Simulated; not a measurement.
# SbO6EuBa2, r2SCAN: a self-consistent calculation at fixed positions

Program: an electronic-structure code (development build), plane waves with its own PAW datasets. The cell is strained, with displaced atoms. It was generated, and needn't be a real material.

## Input

Lengths are in Å, energies in eV and positions fractional. Keys for the starting density, mixing and convergence are left out.

```yaml
crystal:
  lattice:
    - [-0.041001, 4.308187, 4.285519]
    - [4.388883, -0.081355, 4.325873]
    - [4.381367, 4.341024, -0.073838]
  atoms:
    - { symbol: Sb, position: [0.989311, 0.015846, 0.001508] }
    - { symbol: O, position: [0.762509, 0.237487, 0.240145] }
    - { symbol: O, position: [0.235654, 0.752828, 0.224508] }
    - { symbol: O, position: [0.241613, 0.774557, 0.762919] }
    - { symbol: O, position: [0.7601, 0.246409, 0.735653] }
    - { symbol: O, position: [0.269471, 0.230784, 0.744034] }
    - { symbol: O, position: [0.762218, 0.760129, 0.242823] }
    - { symbol: Eu, position: [0.511101, 0.506595, 0.479445] }
    - { symbol: Ba, position: [0.254512, 0.26433, 0.234308] }
    - { symbol: Ba, position: [0.772305, 0.722313, 0.752348] }
kpoints:
  mp_grid: { grid: [4, 4, 4], shift: [0.0, 0.0, 0.0] }
magnetization:
  spin_polarized: true
scf:
  occupations: { method: gaussian, width: 0.0383 }
hamiltonian:
  pseudopotentials: { kind: paw }
  xc: r2scan
basis:
  ecutwfc: 500
```

## Result

- Free energy: -30630.2815 eV per cell, -3063.0281 eV per atom (its zero depends on the PAW datasets)
- Energy extrapolated to zero smearing: -30630.2815 eV per cell
- Valence electrons: 88
- k-points at the start of the run: 36
- Spin: collinear
- Total spin moment of the cell: about 6.0 μB

Electrons near each atom are the smooth valence density's integral over a sphere (radii in Å: Sb 1.40, O 0.95, Eu 1.40, Ba 1.40). The spheres may overlap, only waves up to 11 Å⁻¹ are summed, and the values aren't ionic charges. The spin moments are the program's own, from other spheres that don't overlap.

| Atom | Electrons | Spin moment, μB |
|---|---|---|
| Sb 1 | 13.28 | 0.00 |
| O 2 | 5.70 | -0.01 |
| O 3 | 5.68 | -0.02 |
| O 4 | 5.64 | -0.03 |
| O 5 | 5.66 | -0.02 |
| O 6 | 5.65 | -0.02 |
| O 7 | 5.69 | -0.02 |
| Eu 8 | 14.90 | 5.88 |
| Ba 9 | 7.30 | 0.00 |
| Ba 10 | 7.30 | 0.00 |

Long-wave Fourier components of the smooth valence density, as its integral over the cell times exp(-iG·r), in electrons:

| h k l | d, Å | Re | Im |
|---|---|---|---|
| 0 1 0 | 5.097 | -0.74 | -0.65 |
| 0 0 1 | 5.085 | 0.52 | -1.68 |
| 1 0 0 | 5.034 | 0.51 | 1.58 |
| 1 1 1 | 4.971 | 1.81 | -0.65 |
| 0 1 1 | 4.405 | 22.9 | 1.59 |
| 1 0 1 | 4.364 | 23.0 | -0.51 |
| 1 1 0 | 4.341 | 22.8 | -0.87 |
| 0 1 -1 | 3.119 | 16.5 | -1.50 |
| 1 -1 0 | 3.118 | 16.5 | -1.21 |
| 1 0 -1 | 3.104 | 16.5 | -1.88 |
| 1 1 2 | 3.083 | 16.9 | -0.40 |
| 1 2 1 | 3.080 | 16.6 | 1.03 |
| 2 1 1 | 3.038 | 16.4 | -1.74 |
| 0 2 1 | 2.659 | -0.74 | -1.50 |

This state isn't known to be the ground state.
